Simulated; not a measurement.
# Ge2ThRu2, PBE: a self-consistent calculation at fixed positions

Program: an electronic-structure code (development build), plane waves with its own PAW datasets. The cell is strained, with displaced atoms. It was generated, and needn't be a real material.

## Input

Lengths are in Å, energies in eV and positions fractional. Keys for the starting density, mixing and convergence are left out.

```yaml
crystal:
  lattice:
    - [-0.034963, 4.190287, 0.047022]
    - [4.418213, -0.034963, -0.081891]
    - [2.287094, 2.022843, -4.936687]
  atoms:
    - { symbol: Ge, position: [0.389006, 0.403754, 0.288325] }
    - { symbol: Ge, position: [0.653761, 0.611051, 0.737126] }
    - { symbol: Th, position: [0.967449, 0.930813, 0.077592] }
    - { symbol: Ru, position: [0.815788, 0.21847, 0.453545] }
    - { symbol: Ru, position: [0.261053, 0.733719, 0.508268] }
kpoints:
  mp_grid: { grid: [5, 5, 4], shift: [0.5, 0.5, 0.5] }
magnetization:
  spin_polarized: false
scf:
  occupations: { method: fermi_dirac }
  lower_state_search: "off"
hamiltonian:
  pseudopotentials: { kind: paw }
  xc: pbe
basis:
  ecutwfc: 420
```

## Result

- Free energy: -33582.5479 eV per cell, -6716.5096 eV per atom (its zero depends on the PAW datasets)
- Energy extrapolated to zero smearing: -33582.4990 eV per cell
- Valence electrons: 72
- k-points at the start of the run: 50
- Spin: not polarised

Electrons near each atom are the smooth valence density's integral over a sphere (radii in Å: Ge 1.40, Th 1.40, Ru 1.40). The spheres may overlap, only waves up to 11 Å⁻¹ are summed, and the values aren't ionic charges.

| Atom | Electrons |
|---|---|
| Ge 1 | 13.87 |
| Ge 2 | 13.39 |
| Th 3 | 8.62 |
| Ru 4 | 15.58 |
| Ru 5 | 15.54 |

Long-wave Fourier components of the smooth valence density, as the integral over the cell of the density times exp(-iG·r), in electrons:

| h k l | d, Å | Re | Im |
|---|---|---|---|
| 0 0 1 | 4.916 | -22.8 | -6.44 |
| 0 1 1 | 4.086 | -9.35 | -0.41 |
| 0 1 0 | 3.972 | -11.1 | 3.57 |
| 1 0 0 | 3.885 | -4.97 | 2.25 |
| 1 0 1 | 3.824 | -7.72 | 1.26 |
| 1 -1 0 | 3.063 | 5.21 | 4.84 |
| 1 1 1 | 3.016 | 2.45 | -4.88 |
| 0 1 2 | 2.680 | 25.3 | -2.48 |
| 1 -1 -1 | 2.650 | 10.5 | -6.99 |
| 1 0 -1 | 2.609 | 11.6 | 2.98 |
| 0 1 -1 | 2.585 | 16.4 | 2.61 |
| 1 1 2 | 2.582 | 11.8 | 3.93 |
| 1 1 0 | 2.559 | 19.8 | -0.23 |
| 1 0 2 | 2.554 | 13.6 | -6.24 |

This state isn't known to be the ground state.
